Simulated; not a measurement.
# CeO2Rb, a composed functional: a self-consistent calculation at fixed positions

Program: an electronic-structure code (development build), plane waves with its own PAW datasets. The cell is a known structure type with other elements put in, then strained and with its atoms displaced. It was generated, and needn't be a real material.

## Input

Lengths are in Å, energies in eV and positions fractional. Keys for the starting density, mixing and convergence are left out.

```yaml
crystal:
  lattice:
    - [3.438943, 0.063572, 0.043205]
    - [-1.664417, 3.05514, -0.033204]
    - [-1.621643, 0.972547, 6.712032]
  atoms:
    - { symbol: Ce, position: [0.495423, 0.502924, 0.496645] }
    - { symbol: O, position: [0.231575, 0.782349, 0.658238] }
    - { symbol: O, position: [0.781163, 0.226209, 0.343698] }
    - { symbol: Rb, position: [0.999818, 0.993912, 0.998328] }
kpoints:
  mp_grid: { grid: [6, 6, 3], shift: [0.5, 0.0, 0.0] }
magnetization:
  spin_polarized: false
scf:
  occupations: { method: fermi_dirac, width: 0.105 }
  lower_state_search: standard
hamiltonian:
  pseudopotentials: { kind: paw }
  xc: { exchange: r2scan, correlation: pbesol }
basis:
  ecutwfc: 500
```

## Result

- Free energy: -11029.8125 eV per cell, -2757.4531 eV per atom (its zero depends on the PAW datasets)
- Energy extrapolated to zero smearing: -11029.7360 eV per cell
- Valence electrons: 33
- k-points at the start of the run: 54
- Spin: not polarised

Electrons near each atom are the smooth valence density's integral over a sphere (radii in Å: Ce 1.40, O 0.95, Rb 1.40). The spheres may overlap, only waves up to 11 Å⁻¹ are summed, and the values aren't ionic charges.

| Atom | Electrons |
|---|---|
| Ce 1 | 9.65 |
| O 2 | 5.76 |
| O 3 | 5.78 |
| Rb 4 | 7.53 |

Long-wave Fourier components of the smooth valence density, as its integral over the cell times exp(-iG·r), in electrons:

| h k l | d, Å | Re | Im |
|---|---|---|---|
| 0 0 1 | 6.736 | -8.65 | -0.08 |
| 0 0 2 | 3.368 | 6.33 | 0.38 |
| 0 1 0 | 3.054 | 1.13 | 0.21 |
| 1 0 0 | 3.024 | 0.96 | -0.19 |
| 0 1 1 | 2.944 | 0.15 | 0.49 |
| 1 -1 -1 | 2.915 | 1.87 | -0.32 |
| 1 0 -1 | 2.905 | 0.14 | 0.27 |
| 1 -1 0 | 2.857 | -0.29 | 0.17 |
| 0 1 -1 | 2.643 | 13.2 | -0.18 |
| 1 0 1 | 2.632 | 13.3 | -0.06 |
| 1 -1 -2 | 2.525 | 11.9 | -0.18 |
| 0 1 2 | 2.443 | 6.43 | -0.15 |
| 1 -1 1 | 2.415 | 6.07 | -0.40 |
| 1 0 -2 | 2.414 | 6.47 | -0.20 |

This state isn't known to be the ground state.
